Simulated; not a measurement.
# Br6Cs2NaTb, PBE: a self-consistent calculation at fixed positions

Program: an electronic-structure code (development build), plane waves with its own PAW datasets. The cell is disordered. It was generated, and needn't be a real material.

## Input

Lengths are in Å, energies in eV and positions fractional. Keys for the starting density, mixing and convergence are left out.

```yaml
crystal:
  lattice:
    - [6.504647, -0.198661, -0.592074]
    - [0.511586, 7.714578, -0.152903]
    - [0.567076, -0.429823, 7.041673]
  atoms:
    - { symbol: Br, position: [0.205536, 0.892215, 0.333387] }
    - { symbol: Br, position: [0.703097, 0.433129, 0.880115] }
    - { symbol: Br, position: [0.01698, 0.546152, 0.101381] }
    - { symbol: Br, position: [0.104865, 0.168274, 0.084053] }
    - { symbol: Br, position: [0.505183, 0.504502, 0.489684] }
    - { symbol: Br, position: [0.403437, 0.40426, 0.131554] }
    - { symbol: Cs, position: [0.70877, 0.922017, 0.356565] }
    - { symbol: Cs, position: [0.356183, 0.788801, 0.867086] }
    - { symbol: Na, position: [0.313253, 0.190509, 0.623411] }
    - { symbol: Tb, position: [0.983437, 0.511129, 0.539077] }
kpoints:
  mp_grid: { grid: [3, 3, 3], shift: [0.0, 0.5, 0.5] }
magnetization:
  spin_polarized: false
scf:
  occupations: { method: fermi_dirac }
  lower_state_search: "off"
hamiltonian:
  pseudopotentials: { kind: paw }
  xc: pbe
basis:
  ecutwfc: 420
```

## Result

- Free energy: -39471.1199 eV per cell, -3947.1120 eV per atom (its zero depends on the PAW datasets)
- Energy extrapolated to zero smearing: -39470.5935 eV per cell
- Valence electrons: 88
- k-points at the start of the run: 14
- Spin: not polarised

Electrons near each atom are the smooth valence density's integral over a sphere (radii in Å: Br 1.40, Cs 1.40, Na 1.40, Tb 1.40). The spheres may overlap, only waves up to 11 Å⁻¹ are summed, and the values aren't ionic charges.

| Atom | Electrons |
|---|---|
| Br 1 | 6.11 |
| Br 2 | 6.08 |
| Br 3 | 6.12 |
| Br 4 | 6.10 |
| Br 5 | 6.11 |
| Br 6 | 6.14 |
| Cs 7 | 6.70 |
| Cs 8 | 6.70 |
| Na 9 | 8.17 |
| Tb 10 | 16.78 |

Long-wave Fourier components of the smooth valence density, as its integral over the cell times exp(-iG·r), in electrons:

| h k l | d, Å | Re | Im |
|---|---|---|---|
| 0 1 0 | 7.706 | -20.8 | -1.60 |
| 0 0 1 | 7.058 | -12.1 | -3.18 |
| 1 0 0 | 6.530 | 7.13 | -12.1 |
| 0 1 -1 | 5.410 | 2.08 | 4.58 |
| 1 1 0 | 5.075 | -14.0 | -6.47 |
| 0 1 1 | 5.021 | 9.20 | -8.49 |
| 1 -1 0 | 4.894 | -5.93 | -8.99 |
| 1 0 -1 | 4.807 | -6.26 | 1.78 |
| 1 0 1 | 4.779 | -5.29 | -5.70 |
| 1 1 -1 | 4.229 | 8.37 | -1.49 |
| 1 -1 1 | 4.105 | 11.4 | -1.40 |
| 1 1 1 | 4.019 | 23.4 | -8.32 |
| 1 -1 -1 | 3.943 | -0.78 | 9.53 |
| 0 2 0 | 3.853 | 17.3 | 3.74 |

This state isn't known to be the ground state.
